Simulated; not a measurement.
# Na2O2C2N2, PBE: a self-consistent calculation at fixed positions

Program: an electronic-structure code (development build), plane waves with its own PAW datasets. The cell is strained, with displaced atoms. It was generated, and needn't be a real material.

## Input

Lengths are in Å, energies in eV and positions fractional. Keys for the starting density, mixing and convergence are left out.

```yaml
crystal:
  lattice:
    - [2.394816, -4.774961, -2.962756]
    - [0.0219, 1.860101, -2.946944]
    - [4.311571, 3.319166, -0.030351]
  atoms:
    - { symbol: Na, position: [0.226014, 0.278673, 0.505768] }
    - { symbol: Na, position: [0.750496, 0.783297, 0.493589] }
    - { symbol: O, position: [0.469269, 0.639435, 0.773414] }
    - { symbol: O, position: [0.964389, 0.123235, 0.765153] }
    - { symbol: C, position: [0.508071, 0.494669, 0.985812] }
    - { symbol: C, position: [0.990439, 0.99819, 0.002005] }
    - { symbol: "N", position: [0.023117, 0.874543, 0.237063] }
    - { symbol: "N", position: [0.548682, 0.393206, 0.225666] }
kpoints:
  mp_grid: { grid: [3, 6, 4], shift: [0.0, 0.5, 0.0] }
magnetization:
  spin_polarized: false
scf:
  occupations: { method: fermi_dirac }
  lower_state_search: "off"
hamiltonian:
  pseudopotentials: { kind: paw }
  xc: pbe
basis:
  ecutwfc: 420
```

## Result

- Free energy: -5378.8575 eV per cell, -672.3572 eV per atom (its zero depends on the PAW datasets)
- Energy extrapolated to zero smearing: -5378.8575 eV per cell
- Valence electrons: 48
- k-points at the start of the run: 36
- Spin: not polarised

Electrons near each atom are the smooth valence density's integral over a sphere (radii in Å: Na 1.40, O 0.95, C 1.06, N 1.02). The spheres may overlap, only waves up to 11 Å⁻¹ are summed, and the values aren't ionic charges.

| Atom | Electrons |
|---|---|
| Na 1 | 8.36 |
| Na 2 | 8.41 |
| O 3 | 6.27 |
| O 4 | 6.05 |
| C 5 | 6.20 |
| C 6 | 5.65 |
| N 7 | 5.37 |
| N 8 | 5.31 |

Long-wave Fourier components of the smooth valence density, as its integral over the cell times exp(-iG·r), in electrons:

| h k l | d, Å | Re | Im |
|---|---|---|---|
| 1 0 0 | 6.018 | 1.33 | 1.40 |
| 0 0 1 | 5.050 | -7.17 | 1.83 |
| 1 0 -1 | 4.244 | -2.76 | 0.68 |
| 1 0 1 | 3.577 | -0.60 | -0.06 |
| 0 1 1 | 3.310 | -0.01 | 0.37 |
| 0 1 0 | 3.278 | 0.25 | 0.57 |
| 2 0 0 | 3.009 | 5.59 | -1.31 |
| 1 -1 -1 | 2.974 | 5.61 | -4.00 |
| 1 1 0 | 2.946 | 4.20 | -0.10 |
| 1 1 1 | 2.831 | 26.5 | -0.33 |
| 1 -1 0 | 2.816 | 24.6 | 5.34 |
| 2 0 -1 | 2.805 | 24.3 | -0.17 |
| 0 0 2 | 2.525 | 2.23 | 0.53 |
| 1 0 -2 | 2.486 | 1.36 | 0.16 |

This state isn't known to be the ground state.
